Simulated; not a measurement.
# I2O4Sr2Bi2, r2SCAN: a self-consistent calculation at fixed positions

Program: an electronic-structure code (development build), plane waves with its own PAW datasets. The cell is strained, with displaced atoms. It was generated, and needn't be a real material.

## Input

Lengths are in Å, energies in eV and positions fractional. Keys for the starting density, mixing and convergence are left out.

```yaml
crystal:
  lattice:
    - [5.908086, -0.021692, 0.009035]
    - [2.979041, -6.833529, -0.031542]
    - [-0.008826, -0.030566, -5.753717]
  atoms:
    - { symbol: I, position: [0.737893, 0.498789, 0.762124] }
    - { symbol: I, position: [0.234254, 0.497054, 0.271119] }
    - { symbol: O, position: [0.242435, 0.013343, 0.994152] }
    - { symbol: O, position: [0.783277, 0.997591, 0.525209] }
    - { symbol: O, position: [0.803545, 0.982989, 0.95259] }
    - { symbol: O, position: [0.225144, 0.009467, 0.523085] }
    - { symbol: Sr, position: [0.41046, 0.187313, 0.711103] }
    - { symbol: Sr, position: [0.540407, 0.824468, 0.300889] }
    - { symbol: Bi, position: [0.074235, 0.893143, 0.75759] }
    - { symbol: Bi, position: [0.944649, 0.114823, 0.237271] }
kpoints:
  mp_grid: { grid: [4, 3, 3], shift: [0.0, 0.5, 0.0] }
magnetization:
  spin_polarized: false
scf:
  occupations: { method: methfessel_paxton, width: 0.0129 }
  lower_state_search: "off"
hamiltonian:
  pseudopotentials: { kind: paw }
  xc: r2scan
basis:
  ecutwfc: 500
```

## Result

- Free energy: -49268.8982 eV per cell, -4926.8898 eV per atom (its zero depends on the PAW datasets)
- Energy extrapolated to zero smearing: -49268.8982 eV per cell
- Valence electrons: 108
- k-points at the start of the run: 19
- Spin: not polarised

Electrons near each atom are the smooth valence density's integral over a sphere (radii in Å: I 1.40, O 0.95, Sr 1.40, Bi 1.40). The spheres may overlap, only waves up to 11 Å⁻¹ are summed, and the values aren't ionic charges.

| Atom | Electrons |
|---|---|
| I 1 | 15.15 |
| I 2 | 15.15 |
| O 3 | 5.78 |
| O 4 | 5.77 |
| O 5 | 5.85 |
| O 6 | 5.87 |
| Sr 7 | 8.13 |
| Sr 8 | 8.09 |
| Bi 9 | 13.57 |
| Bi 10 | 12.80 |

Long-wave Fourier components of the smooth valence density, as its integral over the cell times exp(-iG·r), in electrons:

| h k l | d, Å | Re | Im |
|---|---|---|---|
| 0 1 0 | 6.822 | 19.0 | -1.22 |
| 0 0 1 | 5.753 | -3.66 | 4.04 |
| 1 1 0 | 5.436 | 13.8 | -3.38 |
| 1 0 0 | 5.407 | 12.6 | -3.75 |
| 0 1 1 | 4.421 | -2.51 | 3.07 |
| 0 1 -1 | 4.375 | 2.64 | -3.54 |
| 1 0 -1 | 3.954 | 17.4 | 3.71 |
| 1 1 1 | 3.954 | 13.1 | 0.12 |
| 1 1 -1 | 3.949 | -6.40 | -5.07 |
| 1 0 1 | 3.926 | -9.29 | 1.27 |
| 1 2 0 | 3.617 | 14.8 | -0.78 |
| 1 -1 0 | 3.591 | 12.6 | -0.84 |
| 0 2 0 | 3.411 | 37.8 | 0.74 |
| 1 2 1 | 3.071 | -45.5 | 0.76 |

This state isn't known to be the ground state.
